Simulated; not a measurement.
# Tb2Rh4, PBE0: a self-consistent calculation at fixed positions

Program: an electronic-structure code (development build), plane waves with its own PAW datasets. The cell is a known structure type with other elements put in, at an estimated volume. It was generated, and needn't be a real material.

## Input

Lengths are in Å, energies in eV and positions fractional. Keys for the starting density, mixing and convergence are left out.

```yaml
crystal:
  lattice:
    - [0.0, 4.079303, 0.0]
    - [4.079303, 0.0, 0.0]
    - [2.039651, 2.039651, -6.46869]
  atoms:
    - { symbol: Tb, position: [0.0, 0.0, 0.0] }
    - { symbol: Tb, position: [0.75, 0.25, 0.5] }
    - { symbol: Rh, position: [0.414, 0.414, 0.172] }
    - { symbol: Rh, position: [0.164, 0.664, 0.672] }
    - { symbol: Rh, position: [0.336, 0.836, 0.328] }
    - { symbol: Rh, position: [0.586, 0.586, 0.828] }
kpoints:
  mp_grid: { grid: [3, 3, 2], shift: [0, 0, 0] }
magnetization:
  spin_polarized: false
scf:
  occupations: { method: fermi_dirac, width: 0.0461 }
hamiltonian:
  pseudopotentials: { kind: paw }
  xc: pbe0
basis:
  ecutwfc: 420
```

## Result

The hybrid ran on the mesh above. Its free energy and density were then corrected to a 5×5×3 mesh, by adding the change that a PBE run showed between the two meshes.

- Free energy: -45491.6556 eV per cell, -7581.9426 eV per atom (its zero depends on the PAW datasets)
- Valence electrons: 106
- Spin: not polarised

Electrons near each atom are the smooth valence density's integral over a sphere (radii in Å: Tb 1.40, Rh 1.40). The spheres may overlap, only waves up to 11 Å⁻¹ are summed, and the values aren't ionic charges.

| Atom | Electrons |
|---|---|
| Tb 1 | 16.76 |
| Tb 2 | 16.76 |
| Rh 3 | 17.03 |
| Rh 4 | 17.03 |
| Rh 5 | 17.03 |
| Rh 6 | 17.03 |

Long-wave Fourier components of the smooth valence density, as its integral over the cell times exp(-iG·r), in electrons:

| h k l | d, Å | Re | Im |
|---|---|---|---|
| 0 1 0 | 3.890 | -8.30 | 8.30 |
| 0 1 1 | 3.890 | -8.30 | -8.30 |
| 1 0 0 | 3.890 | -8.30 | -8.30 |
| 1 0 1 | 3.890 | -8.30 | 8.30 |
| 0 0 2 | 3.234 | -1.13 | 0.00 |
| 0 1 2 | 2.963 | 12.4 | -12.4 |
| 0 1 -1 | 2.963 | 12.4 | 12.4 |
| 1 0 -1 | 2.963 | 12.4 | -12.4 |
| 1 0 2 | 2.963 | 12.4 | 12.4 |
| 1 -1 1 | 2.634 | 38.3 | 0.00 |
| 1 -1 -1 | 2.634 | 38.3 | 0.00 |
| 1 1 0 | 2.634 | 38.4 | 0.00 |
| 1 1 2 | 2.634 | 38.3 | 0.00 |
| 0 1 3 | 2.185 | 22.3 | 22.3 |

This state isn't known to be the ground state.
